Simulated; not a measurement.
# BaIn2O6, r2SCAN: a self-consistent calculation at fixed positions

Program: an electronic-structure code (development build), plane waves with its own PAW datasets. The cell is a known structure type with other elements put in, at an estimated volume. It was generated, and needn't be a real material.

## Input

Lengths are in Å, energies in eV and positions fractional. Keys for the starting density, mixing and convergence are left out.

```yaml
crystal:
  lattice:
    - [2.646025, 4.583047, 0.0]
    - [-2.646025, 4.583047, 0.0]
    - [0.0, 0.0, 5.747655]
  atoms:
    - { symbol: Ba, position: [0.0, 0.0, 0.0] }
    - { symbol: In, position: [0.33333, 0.33334, 0.5] }
    - { symbol: In, position: [0.66667, 0.66666, 0.5] }
    - { symbol: O, position: [0.3875, 0.6125, 0.3159] }
    - { symbol: O, position: [0.0, 0.3875, 0.3159] }
    - { symbol: O, position: [0.6125, 0.0, 0.3159] }
    - { symbol: O, position: [0.0, 0.6125, 0.6841] }
    - { symbol: O, position: [0.6125, 0.3875, 0.6841] }
    - { symbol: O, position: [0.3875, 0.0, 0.6841] }
kpoints:
  mp_grid: { grid: [4, 4, 3], shift: [0.0, 0.0, 0.5] }
magnetization:
  spin_polarized: false
scf:
  occupations: { method: fermi_dirac, width: 0.0119 }
  lower_state_search: "off"
hamiltonian:
  pseudopotentials: { kind: paw }
  xc: r2scan
basis:
  ecutwfc: 500
```

## Result

- Free energy: -20590.9561 eV per cell, -2287.8840 eV per atom (its zero depends on the PAW datasets)
- Energy extrapolated to zero smearing: -20590.9514 eV per cell
- Valence electrons: 72
- k-points at the start of the run: 9
- Spin: not polarised

Electrons near each atom are the smooth valence density's integral over a sphere (radii in Å: Ba 1.40, In 1.40, O 0.95). The spheres may overlap, only waves up to 11 Å⁻¹ are summed, and the values aren't ionic charges.

| Atom | Electrons |
|---|---|
| Ba 1 | 7.31 |
| In 2 | 12.79 |
| In 3 | 12.79 |
| O 4 | 5.68 |
| O 5 | 5.68 |
| O 6 | 5.68 |
| O 7 | 5.68 |
| O 8 | 5.68 |
| O 9 | 5.68 |

Long-wave Fourier components of the smooth valence density, as its integral over the cell times exp(-iG·r), in electrons:

| h k l | d, Å | Re | Im |
|---|---|---|---|
| 0 0 1 | 5.748 | -28.0 | 0.00 |
| 1 1 0 | 4.583 | -9.39 | 0.00 |
| 0 1 0 | 4.583 | -9.39 | 0.00 |
| 1 0 0 | 4.583 | -9.39 | 0.00 |
| 1 1 1 | 3.583 | 15.1 | 0.00 |
| 1 1 -1 | 3.583 | 15.1 | 0.00 |
| 0 1 1 | 3.583 | 15.1 | 0.00 |
| 0 1 -1 | 3.583 | 15.1 | 0.00 |
| 1 0 1 | 3.583 | 15.1 | 0.00 |
| 1 0 -1 | 3.583 | 15.1 | 0.00 |
| 0 0 2 | 2.874 | -0.10 | 0.00 |
| 1 2 0 | 2.646 | 4.79 | 0.00 |
| 1 -1 0 | 2.646 | 4.79 | 0.00 |
| 2 1 0 | 2.646 | 4.79 | 0.00 |

This state isn't known to be the ground state.
